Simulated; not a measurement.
# Ag3Bi3S6, PBE: a self-consistent calculation at fixed positions

Program: an electronic-structure code (development build), plane waves with its own PAW datasets. The cell is a slab in vacuum. It was generated, and needn't be a real material.

## Input

Lengths are in Å, energies in eV and positions fractional. Keys for the starting density, mixing and convergence are left out.

```yaml
crystal:
  lattice:
    - [18.676977, 0.0, 0.0]
    - [-0.00945, 3.987551, 0.0]
    - [0.0, 0.0, 20.18252318]
  atoms:
    - { symbol: Ag, position: [0.993623, 0.057807, 0.44983295] }
    - { symbol: Ag, position: [0.674256, 0.550534, 0.4965884] }
    - { symbol: Ag, position: [0.309964, 0.088925, 0.56867953] }
    - { symbol: Bi, position: [0.507919, 0.08283, 0.45214425] }
    - { symbol: Bi, position: [0.177666, 0.5732, 0.51590454] }
    - { symbol: Bi, position: [0.827561, 0.95434, 0.57884354] }
    - { symbol: S, position: [0.255595, 0.004199, 0.46102868] }
    - { symbol: S, position: [0.742357, 0.024935, 0.42115646] }
    - { symbol: S, position: [0.921976, 0.614478, 0.51767603] }
    - { symbol: S, position: [0.050417, 0.083622, 0.557811] }
    - { symbol: S, position: [0.40962, 0.604257, 0.50990264] }
    - { symbol: S, position: [0.601948, 0.242126, 0.57155158] }
kpoints:
  mp_grid: { grid: [1, 5, 1], shift: [0.5, 0.5, 0.0] }
magnetization:
  spin_polarized: false
scf:
  occupations: { method: cold, width: 0.0878 }
  lower_state_search: "off"
hamiltonian:
  pseudopotentials: { kind: paw }
  xc: pbe
efield:
  axis: 3
  dipole_correction: true
  amplitude: 0.251
basis:
  ecutwfc: 420
```

## Result

- Free energy: -65366.7780 eV per cell, -5447.2315 eV per atom (its zero depends on the PAW datasets)
- Energy extrapolated to zero smearing: -65366.7719 eV per cell
- Valence electrons: 138
- k-points at the start of the run: 3
- Spin: not polarised

Electrons near each atom are the smooth valence density's integral over a sphere (radii in Å: Ag 1.40, Bi 1.40, S 1.32). The spheres may overlap, only waves up to 11 Å⁻¹ are summed, and the values aren't ionic charges.

| Atom | Electrons |
|---|---|
| Ag 1 | 17.91 |
| Ag 2 | 17.90 |
| Ag 3 | 17.86 |
| Bi 4 | 12.52 |
| Bi 5 | 12.65 |
| Bi 6 | 12.59 |
| S 7 | 5.24 |
| S 8 | 4.92 |
| S 9 | 5.11 |
| S 10 | 5.05 |
| S 11 | 5.02 |
| S 12 | 5.03 |

Long-wave Fourier components of the smooth valence density, as its integral over the cell times exp(-iG·r), in electrons:

| h k l | d, Å | Re | Im |
|---|---|---|---|
| 0 0 1 | 20.183 | -129 | 7.06 |
| 1 0 0 | 18.677 | 2.48 | 1.86 |
| 1 0 1 | 13.708 | 1.57 | -1.05 |
| 1 0 -1 | 13.708 | -5.82 | -1.12 |
| 0 0 2 | 10.091 | 104 | -11.5 |
| 2 0 0 | 9.338 | -7.77 | -1.03 |
| 1 0 2 | 8.878 | -5.83 | -0.47 |
| 1 0 -2 | 8.878 | 8.11 | -0.86 |
| 2 0 1 | 8.475 | -0.33 | -9.50 |
| 2 0 -1 | 8.475 | 13.6 | 14.8 |
| 2 0 2 | 6.854 | 8.14 | 15.2 |
| 2 0 -2 | 6.854 | -15.9 | -29.0 |
| 0 0 3 | 6.728 | -71.3 | 11.7 |
| 1 0 3 | 6.329 | 9.70 | 1.33 |

This state isn't known to be the ground state.
